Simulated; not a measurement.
# CeP, PBE: a self-consistent calculation at fixed positions

Program: an electronic-structure code (development build), plane waves with its own PAW datasets. The cell matches entry 9008613 of the Crystallography Open Database, at 1.017 times its volume per atom.

## Input

Lengths are in Å, energies in eV and positions fractional. Keys for the starting density, mixing and convergence are left out.

```yaml
crystal:
  lattice:
    - [0.0, 2.96525, 2.96525]
    - [2.96525, 0.0, 2.96525]
    - [2.96525, 2.96525, 0.0]
  atoms:
    - { symbol: Ce, position: [0.0, 0.0, 0.0] }
    - { symbol: P, position: [0.5, 0.5, 0.5] }
kpoints:
  mp_grid: { grid: [5, 5, 5], shift: [0.0, 0.0, 0.0] }
magnetization:
  spin_polarized: false
scf:
  occupations: { method: fermi_dirac }
  lower_state_search: "off"
hamiltonian:
  pseudopotentials: { kind: paw }
  xc: pbe
basis:
  ecutwfc: 420
```

## Result

- Free energy: -7334.3361 eV per cell, -3667.1680 eV per atom (its zero depends on the PAW datasets)
- Energy extrapolated to zero smearing: -7334.2317 eV per cell
- Valence electrons: 17
- k-points at the start of the run: 10
- Spin: not polarised

Electrons near each atom are the smooth valence density's integral over a sphere (radii in Å: Ce 1.40, P 1.39). The spheres may overlap, only waves up to 11 Å⁻¹ are summed, and the values aren't ionic charges.

| Atom | Electrons |
|---|---|
| Ce 1 | 9.26 |
| P 2 | 4.54 |

Long-wave Fourier components of the smooth valence density, as its integral over the cell times exp(-iG·r), in electrons:

| h k l | d, Å | Re | Im |
|---|---|---|---|
| 0 0 1 | 3.424 | 3.18 | 0.00 |
| 0 1 0 | 3.424 | 3.18 | 0.00 |
| 1 0 0 | 3.424 | 3.18 | 0.00 |
| 1 1 1 | 3.424 | 3.18 | 0.00 |
| 0 1 1 | 2.965 | 6.21 | 0.00 |
| 1 0 1 | 2.965 | 6.21 | 0.00 |
| 1 1 0 | 2.965 | 6.21 | 0.00 |
| 1 2 1 | 2.097 | 2.28 | 0.00 |
| 2 1 1 | 2.097 | 2.28 | 0.00 |
| 0 1 -1 | 2.097 | 2.28 | 0.00 |
| 1 0 -1 | 2.097 | 2.28 | 0.00 |
| 1 1 2 | 2.097 | 2.28 | 0.00 |
| 1 -1 0 | 2.097 | 2.28 | 0.00 |
| 0 1 2 | 1.788 | 0.81 | 0.00 |

This state isn't known to be the ground state.
